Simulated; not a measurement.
# P2EuMn2, PBE: a self-consistent calculation at fixed positions

Program: an electronic-structure code (development build), plane waves with its own PAW datasets. The cell is a known structure type with other elements put in, at an estimated volume. It was generated, and needn't be a real material.

## Input

Lengths are in Å, energies in eV and positions fractional. Keys for the starting density, mixing and convergence are left out.

```yaml
crystal:
  lattice:
    - [2.09659, 3.631399, 0.0]
    - [-2.09659, 3.631399, 0.0]
    - [0.0, 0.0, 7.066881]
  atoms:
    - { symbol: P, position: [0.3333, 0.3334, 0.26] }
    - { symbol: P, position: [0.6667, 0.6666, 0.74] }
    - { symbol: Eu, position: [0.0, 0.0, 0.0] }
    - { symbol: Mn, position: [0.3333, 0.3334, 0.62] }
    - { symbol: Mn, position: [0.6667, 0.6666, 0.38] }
kpoints:
  mp_grid: { grid: [5, 5, 3], shift: [0.0, 0.0, 0.0] }
magnetization:
  spin_polarized: false
scf:
  occupations: { method: cold, width: 0.0988 }
  lower_state_search: "off"
hamiltonian:
  pseudopotentials: { kind: paw }
  xc: pbe
basis:
  ecutwfc: 420
```

## Result

- Free energy: -18069.4039 eV per cell, -3613.8808 eV per atom (its zero depends on the PAW datasets)
- Energy extrapolated to zero smearing: -18069.4047 eV per cell
- Valence electrons: 57
- k-points at the start of the run: 24
- Spin: not polarised

Electrons near each atom are the smooth valence density's integral over a sphere (radii in Å: P 1.39, Eu 1.40, Mn 1.40). The spheres may overlap, only waves up to 11 Å⁻¹ are summed, and the values aren't ionic charges.

| Atom | Electrons |
|---|---|
| P 1 | 4.48 |
| P 2 | 4.48 |
| Eu 3 | 14.67 |
| Mn 4 | 14.19 |
| Mn 5 | 14.19 |

Long-wave Fourier components of the smooth valence density, as its integral over the cell times exp(-iG·r), in electrons:

| h k l | d, Å | Re | Im |
|---|---|---|---|
| 0 0 1 | 7.067 | -5.85 | 0.00 |
| 0 1 0 | 3.631 | -2.86 | 0.00 |
| 1 0 0 | 3.631 | -2.84 | 0.00 |
| 1 1 0 | 3.631 | -2.84 | 0.00 |
| 0 0 2 | 3.533 | 7.58 | 0.00 |
| 0 1 1 | 3.230 | 27.5 | 0.00 |
| 0 1 -1 | 3.230 | 8.89 | 0.00 |
| 1 0 1 | 3.230 | 27.5 | 0.00 |
| 1 0 -1 | 3.230 | 8.88 | 0.00 |
| 1 1 1 | 3.230 | 8.88 | 0.00 |
| 1 1 -1 | 3.230 | 27.5 | 0.00 |
| 0 1 2 | 2.532 | -7.01 | 0.00 |
| 0 1 -2 | 2.532 | 24.3 | 0.00 |
| 1 0 2 | 2.532 | -7.02 | 0.00 |

A later search on this cell and these settings reached a state 5.1 meV per atom lower, so the state above isn't the ground state.
